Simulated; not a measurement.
# O4Na2Tl2, Hartree-Fock: a self-consistent calculation at fixed positions

Program: an electronic-structure code (development build), plane waves with its own PAW datasets. The cell is strained, with displaced atoms. It was generated, and needn't be a real material.

## Input

Lengths are in Å, energies in eV and positions fractional. Keys for the starting density, mixing and convergence are left out.

```yaml
crystal:
  lattice:
    - [4.867513, 2.840839, 0.036934]
    - [-1.597996, 2.79839, 0.011897]
    - [1.643057, 0.981367, 5.376505]
  atoms:
    - { symbol: O, position: [0.197798, 0.469448, 0.809986] }
    - { symbol: O, position: [0.797758, 0.965978, 0.732529] }
    - { symbol: O, position: [0.247356, 0.003495, 0.264179] }
    - { symbol: O, position: [0.739504, 0.47669, 0.261702] }
    - { symbol: Na, position: [0.013852, 0.592682, 0.483953] }
    - { symbol: Na, position: [0.486282, 0.03448, 0.499685] }
    - { symbol: Tl, position: [0.012061, 0.99306, 0.970711] }
    - { symbol: Tl, position: [0.475604, 0.491979, 0.002731] }
kpoints:
  mp_grid: { grid: [2, 4, 2], shift: [0, 0, 0] }
magnetization:
  spin_polarized: false
scf:
  occupations: { method: fermi_dirac, width: 0.0466 }
hamiltonian:
  pseudopotentials: { kind: paw }
  xc: hf
basis:
  ecutwfc: 420
```

## Result

The hybrid ran on the mesh above. Its free energy and density were then corrected to a 4×6×4 mesh, by adding the change that a PBE run showed between the two meshes.

- Free energy: -27807.6363 eV per cell, -3475.9545 eV per atom (its zero depends on the PAW datasets)
- Valence electrons: 68
- k-points at the start of the run: 12
- Spin: not polarised

Electrons near each atom are the smooth valence density's integral over a sphere (radii in Å: O 0.95, Na 1.40, Tl 1.40). The spheres may overlap, only waves up to 11 Å⁻¹ are summed, and the values aren't ionic charges.

| Atom | Electrons |
|---|---|
| O 1 | 5.96 |
| O 2 | 5.76 |
| O 3 | 5.78 |
| O 4 | 5.71 |
| Na 5 | 9.01 |
| Na 6 | 8.58 |
| Tl 7 | 11.65 |
| Tl 8 | 11.09 |

Long-wave Fourier components of the smooth valence density, as the integral over the cell of the density times exp(-iG·r), in electrons:

| h k l | d, Å | Re | Im |
|---|---|---|---|
| 0 0 1 | 5.364 | 4.73 | 0.30 |
| 1 0 0 | 5.297 | 3.38 | -3.43 |
| 1 0 1 | 4.644 | 0.07 | 1.45 |
| 1 0 -1 | 3.254 | 0.78 | -6.60 |
| 0 1 0 | 3.222 | 1.02 | 1.55 |
| 1 0 2 | 2.810 | 1.62 | 0.76 |
| 2 0 1 | 2.782 | -1.30 | 1.99 |
| 0 1 1 | 2.771 | -3.71 | -0.57 |
| 1 1 0 | 2.761 | 0.10 | 5.46 |
| 0 1 -1 | 2.753 | -2.54 | -4.47 |
| 1 -1 0 | 2.745 | 2.01 | -5.68 |
| 0 0 2 | 2.682 | 8.81 | 6.69 |
| 1 1 1 | 2.662 | 6.75 | -3.11 |
| 2 0 0 | 2.648 | 8.93 | -0.01 |

This state isn't known to be the ground state.
